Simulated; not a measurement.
# Cd2C2O6, PBE: a self-consistent calculation at fixed positions

Program: an electronic-structure code (development build), plane waves with its own PAW datasets. The cell is strained, with displaced atoms. It was generated, and needn't be a real material.

## Input

Lengths are in Å, energies in eV and positions fractional. Keys for the starting density, mixing and convergence are left out.

```yaml
crystal:
  lattice:
    - [2.50069, 4.302993, -0.01606]
    - [-2.374968, 4.230407, 0.040441]
    - [-2.479251, 1.401477, 5.441742]
  atoms:
    - { symbol: Cd, position: [0.000983, 0.997873, 0.99587] }
    - { symbol: Cd, position: [0.491837, 0.00517, 0.502581] }
    - { symbol: C, position: [0.244732, 0.491966, 0.755113] }
    - { symbol: C, position: [0.747545, 0.505063, 0.251022] }
    - { symbol: O, position: [0.501863, 0.243089, 0.752099] }
    - { symbol: O, position: [0.23964, 0.76537, 0.75191] }
    - { symbol: O, position: [0.993276, 0.498338, 0.753044] }
    - { symbol: O, position: [0.489512, 0.758261, 0.254323] }
    - { symbol: O, position: [0.746039, 0.23611, 0.254279] }
    - { symbol: O, position: [0.007629, 0.502218, 0.249416] }
kpoints:
  mp_grid: { grid: [4, 5, 4], shift: [0.0, 0.0, 0.5] }
magnetization:
  spin_polarized: false
scf:
  occupations: { method: fermi_dirac }
  lower_state_search: "off"
hamiltonian:
  pseudopotentials: { kind: paw }
  xc: pbe
basis:
  ecutwfc: 420
```

## Result

- Free energy: -20413.7199 eV per cell, -2041.3720 eV per atom (its zero depends on the PAW datasets)
- Energy extrapolated to zero smearing: -20413.7199 eV per cell
- Valence electrons: 84
- k-points at the start of the run: 40
- Spin: not polarised

Electrons near each atom are the smooth valence density's integral over a sphere (radii in Å: Cd 1.40, C 1.06, O 0.95). The spheres may overlap, only waves up to 11 Å⁻¹ are summed, and the values aren't ionic charges.

| Atom | Electrons |
|---|---|
| Cd 1 | 18.68 |
| Cd 2 | 18.67 |
| C 3 | 6.29 |
| C 4 | 6.03 |
| O 5 | 6.03 |
| O 6 | 5.95 |
| O 7 | 6.05 |
| O 8 | 6.01 |
| O 9 | 5.94 |
| O 10 | 5.97 |

Long-wave Fourier components of the smooth valence density, as its integral over the cell times exp(-iG·r), in electrons:

| h k l | d, Å | Re | Im |
|---|---|---|---|
| 0 0 1 | 5.408 | 0.04 | 0.72 |
| 1 0 0 | 4.127 | 0.28 | -1.21 |
| 1 1 0 | 4.119 | -0.33 | 0.28 |
| 0 1 1 | 4.069 | 0.15 | 1.38 |
| 1 0 -1 | 3.817 | 16.6 | -0.30 |
| 1 1 1 | 3.785 | 16.6 | 0.46 |
| 0 1 0 | 3.680 | 16.8 | -0.32 |
| 0 1 2 | 2.944 | 38.0 | -0.21 |
| 1 1 -1 | 2.930 | 37.8 | 0.76 |
| 1 0 1 | 2.921 | 38.5 | 0.97 |
| 0 0 2 | 2.704 | -3.63 | 1.17 |
| 1 0 -2 | 2.609 | -0.14 | -1.29 |
| 1 1 2 | 2.590 | 0.27 | 0.70 |
| 0 1 -1 | 2.535 | -0.42 | 0.04 |

This state isn't known to be the ground state.
